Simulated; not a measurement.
# KIr2Al9, PBE: a self-consistent calculation at fixed positions

Program: an electronic-structure code (development build), plane waves with its own PAW datasets. The cell is disordered. It was generated, and needn't be a real material.

## Input

Lengths are in Å, energies in eV and positions fractional. Keys for the starting density, mixing and convergence are left out.

```yaml
crystal:
  lattice:
    - [6.012932, 0.006216, 0.077222]
    - [0.071753, 5.145519, 0.208182]
    - [0.904225, 0.139681, 6.273224]
  atoms:
    - { symbol: K, position: [0.522977, 0.579246, 0.40597] }
    - { symbol: Ir, position: [0.390368, 0.436303, 0.975495] }
    - { symbol: Ir, position: [0.273776, 0.08944, 0.591241] }
    - { symbol: Al, position: [0.812709, 0.809301, 0.663408] }
    - { symbol: Al, position: [0.077679, 0.658552, 0.286464] }
    - { symbol: Al, position: [0.884006, 0.255072, 0.544799] }
    - { symbol: Al, position: [0.470611, 0.913427, 0.892473] }
    - { symbol: Al, position: [0.888783, 0.280481, 0.999361] }
    - { symbol: Al, position: [0.829742, 0.798714, 0.03875] }
    - { symbol: Al, position: [0.148021, 0.11885, 0.22947] }
    - { symbol: Al, position: [0.11811, 0.523057, 0.714781] }
    - { symbol: Al, position: [0.556392, 0.094797, 0.207034] }
kpoints:
  mp_grid: { grid: [3, 4, 3], shift: [0.0, 0.5, 0.0] }
magnetization:
  spin_polarized: false
scf:
  occupations: { method: fermi_dirac }
  lower_state_search: "off"
hamiltonian:
  pseudopotentials: { kind: paw }
  xc: pbe
basis:
  ecutwfc: 420
```

## Result

- Free energy: -30240.3357 eV per cell, -2520.0280 eV per atom (its zero depends on the PAW datasets)
- Energy extrapolated to zero smearing: -30240.2479 eV per cell
- Valence electrons: 70
- k-points at the start of the run: 18
- Spin: not polarised

Electrons near each atom are the smooth valence density's integral over a sphere (radii in Å: K 1.40, Ir 1.40, Al 1.40). The spheres may overlap, only waves up to 11 Å⁻¹ are summed, and the values aren't ionic charges.

| Atom | Electrons |
|---|---|
| K 1 | 8.17 |
| Ir 2 | 16.04 |
| Ir 3 | 16.02 |
| Al 4 | 2.44 |
| Al 5 | 2.29 |
| Al 6 | 2.41 |
| Al 7 | 2.54 |
| Al 8 | 2.40 |
| Al 9 | 2.56 |
| Al 10 | 2.67 |
| Al 11 | 2.61 |
| Al 12 | 2.63 |

Long-wave Fourier components of the smooth valence density, as its integral over the cell times exp(-iG·r), in electrons:

| h k l | d, Å | Re | Im |
|---|---|---|---|
| 0 0 1 | 6.250 | -1.51 | 5.22 |
| 1 0 0 | 5.940 | -15.7 | -20.2 |
| 0 1 0 | 5.140 | -4.95 | -9.29 |
| 1 0 1 | 4.683 | 3.11 | 3.80 |
| 0 1 1 | 4.097 | -9.66 | 4.39 |
| 1 0 -1 | 4.008 | -11.4 | 1.48 |
| 1 1 0 | 3.898 | -0.32 | -1.24 |
| 1 -1 0 | 3.876 | 20.1 | -4.23 |
| 0 1 -1 | 3.854 | -18.5 | -6.65 |
| 1 1 1 | 3.553 | 8.27 | 13.4 |
| 1 -1 1 | 3.377 | 6.85 | 11.0 |
| 1 -1 -1 | 3.217 | -2.39 | 8.78 |
| 0 0 2 | 3.125 | 15.4 | -2.65 |
| 1 1 -1 | 3.106 | 5.10 | 23.6 |

This state isn't known to be the ground state.
